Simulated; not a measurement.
# Cd2Cl4Br, r2SCAN: a self-consistent calculation at fixed positions

Program: an electronic-structure code (development build), plane waves with its own PAW datasets. The cell is a crystal's, with a point defect. It was generated, and needn't be a real material.

## Input

Lengths are in Å, energies in eV and positions fractional. Keys for the starting density, mixing and convergence are left out.

```yaml
crystal:
  lattice:
    - [2.546167, -5.941728, -3.441536]
    - [-0.005251, 2.289534, -3.476847]
    - [6.483671, -0.060258, -0.027265]
  atoms:
    - { symbol: Cd, position: [0.995842, 0.950023, 0.04374] }
    - { symbol: Cd, position: [0.481294, 0.583085, 0.030057] }
    - { symbol: Cl, position: [0.252516, 0.544894, 0.768067] }
    - { symbol: Cl, position: [0.768508, 0.00202, 0.736032] }
    - { symbol: Cl, position: [0.231251, 0.999101, 0.29523] }
    - { symbol: Cl, position: [0.759247, 0.488198, 0.247005] }
    - { symbol: Br, position: [0.425143, 0.011274, 0.550352] }
kpoints:
  mp_grid: { grid: [3, 4, 3], shift: [0.0, 0.5, 0.0] }
magnetization:
  spin_polarized: false
scf:
  occupations: { method: fermi_dirac }
  lower_state_search: "off"
hamiltonian:
  pseudopotentials: { kind: paw }
  xc: r2scan
basis:
  ecutwfc: 500
```

## Result

- Free energy: -23666.7461 eV per cell, -3380.9637 eV per atom (its zero depends on the PAW datasets)
- Energy extrapolated to zero smearing: -23666.6850 eV per cell
- Valence electrons: 75
- k-points at the start of the run: 18
- Spin: not polarised

Electrons near each atom are the smooth valence density's integral over a sphere (radii in Å: Cd 1.40, Cl 1.28, Br 1.40). The spheres may overlap, only waves up to 11 Å⁻¹ are summed, and the values aren't ionic charges.

| Atom | Electrons |
|---|---|
| Cd 1 | 18.46 |
| Cd 2 | 18.32 |
| Cl 3 | 6.20 |
| Cl 4 | 6.11 |
| Cl 5 | 6.17 |
| Cl 6 | 6.17 |
| Br 7 | 6.11 |

Long-wave Fourier components of the smooth valence density, as its integral over the cell times exp(-iG·r), in electrons:

| h k l | d, Å | Re | Im |
|---|---|---|---|
| 1 0 0 | 6.829 | -3.35 | -4.18 |
| 0 0 1 | 6.055 | 27.6 | -6.13 |
| 1 0 1 | 5.641 | 4.90 | -2.12 |
| 0 1 0 | 4.156 | 6.06 | 13.5 |
| 1 0 -1 | 3.892 | 2.68 | 3.56 |
| 1 -1 0 | 3.644 | 22.2 | 2.55 |
| 2 0 1 | 3.570 | 25.4 | -4.67 |
| 1 1 0 | 3.464 | 26.0 | -2.49 |
| 0 1 1 | 3.455 | -3.11 | 11.9 |
| 2 0 0 | 3.415 | 14.4 | 7.50 |
| 0 1 -1 | 3.399 | -5.70 | 11.6 |
| 1 -1 1 | 3.396 | 12.4 | -0.06 |
| 1 1 1 | 3.298 | 13.9 | -4.56 |
| 1 0 2 | 3.228 | -1.82 | -3.44 |

This state isn't known to be the ground state.
